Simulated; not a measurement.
# SiLiGa, a composed functional: a self-consistent calculation at fixed positions

Program: an electronic-structure code (development build), plane waves with its own PAW datasets. The cell is strained, with displaced atoms. It was generated, and needn't be a real material.

## Input

Lengths are in Å, energies in eV and positions fractional. Keys for the starting density, mixing and convergence are left out.

```yaml
crystal:
  lattice:
    - [-0.031605, 3.090501, 3.1331]
    - [3.108042, -0.005599, 3.107094]
    - [3.086712, 3.043165, 0.01573]
  atoms:
    - { symbol: Si, position: [0.456159, 0.434585, 0.567527] }
    - { symbol: Li, position: [0.029337, 0.974463, 0.980971] }
    - { symbol: Ga, position: [0.3361, 0.190603, 0.234512] }
kpoints:
  mp_grid: { grid: [5, 5, 5], shift: [0.5, 0.0, 0.0] }
magnetization:
  spin_polarized: false
scf:
  occupations: { method: fermi_dirac, width: 0.0246 }
  lower_state_search: "off"
hamiltonian:
  pseudopotentials: { kind: paw }
  xc: { exchange: pbe, correlation: pbe }
basis:
  ecutwfc: 420
```

## Result

- Free energy: -4623.3590 eV per cell, -1541.1197 eV per atom (its zero depends on the PAW datasets)
- Energy extrapolated to zero smearing: -4623.3584 eV per cell
- Valence electrons: 20
- k-points at the start of the run: 63
- Spin: not polarised

Electrons near each atom are the smooth valence density's integral over a sphere (radii in Å: Si 1.40, Li 1.40, Ga 1.40). The spheres may overlap, only waves up to 11 Å⁻¹ are summed, and the values aren't ionic charges.

| Atom | Electrons |
|---|---|
| Si 1 | 3.14 |
| Li 2 | 2.66 |
| Ga 3 | 12.09 |

Long-wave Fourier components of the smooth valence density, as the integral over the cell of the density times exp(-iG·r), in electrons:

| h k l | d, Å | Re | Im |
|---|---|---|---|
| 1 0 0 | 3.618 | -4.69 | -9.31 |
| 0 1 0 | 3.578 | 4.10 | -9.57 |
| 1 1 1 | 3.569 | 1.10 | 9.66 |
| 0 0 1 | 3.545 | 1.44 | -8.90 |
| 0 1 1 | 3.113 | -5.31 | -3.70 |
| 1 1 0 | 3.112 | -6.38 | 2.22 |
| 1 0 1 | 3.069 | -5.36 | 3.68 |
| 1 -1 0 | 2.204 | 6.23 | -6.48 |
| 1 0 -1 | 2.204 | 7.58 | -4.80 |
| 2 1 1 | 2.200 | 7.80 | -4.33 |
| 1 2 1 | 2.197 | 8.70 | 2.68 |
| 0 1 -1 | 2.171 | 8.66 | 2.12 |
| 1 1 2 | 2.167 | 8.87 | 0.52 |
| 1 -1 -1 | 1.887 | 6.97 | 2.79 |

This state isn't known to be the ground state.
